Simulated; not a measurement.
# La2F2O2, PBE: a self-consistent calculation at fixed positions

Program: an electronic-structure code (development build), plane waves with its own PAW datasets. The cell is strained, with displaced atoms. It was generated, and needn't be a real material.

## Input

Lengths are in Å, energies in eV and positions fractional. Keys for the starting density, mixing and convergence are left out.

```yaml
crystal:
  lattice:
    - [2.02781, 3.509621, 9.0e-06]
    - [-2.026351, 3.508778, 0.000199]
    - [-0.000802, -2.339266, 6.739666]
  atoms:
    - { symbol: La, position: [0.226679, 0.260926, 0.717025] }
    - { symbol: La, position: [0.763927, 0.751365, 0.282811] }
    - { symbol: F, position: [0.388108, 0.372852, 0.121874] }
    - { symbol: F, position: [0.625603, 0.639805, 0.893068] }
    - { symbol: O, position: [0.115025, 0.120646, 0.360823] }
    - { symbol: O, position: [0.884234, 0.8539, 0.627093] }
kpoints:
  mp_grid: { grid: [5, 5, 3], shift: [0.0, 0.0, 0.5] }
magnetization:
  spin_polarized: false
scf:
  occupations: { method: fermi_dirac, width: 0.0257 }
  lower_state_search: "off"
hamiltonian:
  pseudopotentials: { kind: paw }
  xc: pbe
basis:
  ecutwfc: 420
```

## Result

- Free energy: -15264.1821 eV per cell, -2544.0303 eV per atom (its zero depends on the PAW datasets)
- Energy extrapolated to zero smearing: -15264.1821 eV per cell
- Valence electrons: 48
- k-points at the start of the run: 38
- Spin: not polarised

Electrons near each atom are the smooth valence density's integral over a sphere (radii in Å: La 1.40, F 0.96, O 0.95). The spheres may overlap, only waves up to 11 Å⁻¹ are summed, and the values aren't ionic charges.

| Atom | Electrons |
|---|---|
| La 1 | 8.25 |
| La 2 | 8.28 |
| F 3 | 6.71 |
| F 4 | 6.71 |
| O 5 | 5.70 |
| O 6 | 5.72 |

Long-wave Fourier components of the smooth valence density, as its integral over the cell times exp(-iG·r), in electrons:

| h k l | d, Å | Re | Im |
|---|---|---|---|
| 0 0 1 | 6.740 | -1.18 | -0.82 |
| 1 0 0 | 3.459 | 0.02 | 0.43 |
| 0 1 0 | 3.458 | -1.49 | 0.87 |
| 1 1 -1 | 3.458 | 0.70 | 0.60 |
| 0 0 2 | 3.370 | -8.38 | -0.22 |
| 1 0 -1 | 3.317 | -10.8 | -0.27 |
| 0 1 -1 | 3.316 | -8.41 | 0.39 |
| 1 1 0 | 3.315 | -9.60 | 0.10 |
| 1 0 1 | 2.884 | -12.5 | 0.84 |
| 0 1 1 | 2.883 | -12.2 | -0.40 |
| 1 1 -2 | 2.883 | -12.5 | -0.25 |
| 1 0 -2 | 2.651 | 1.69 | 0.80 |
| 0 1 -2 | 2.651 | 2.69 | 0.21 |
| 1 1 1 | 2.651 | 2.31 | -1.61 |

This state isn't known to be the ground state.
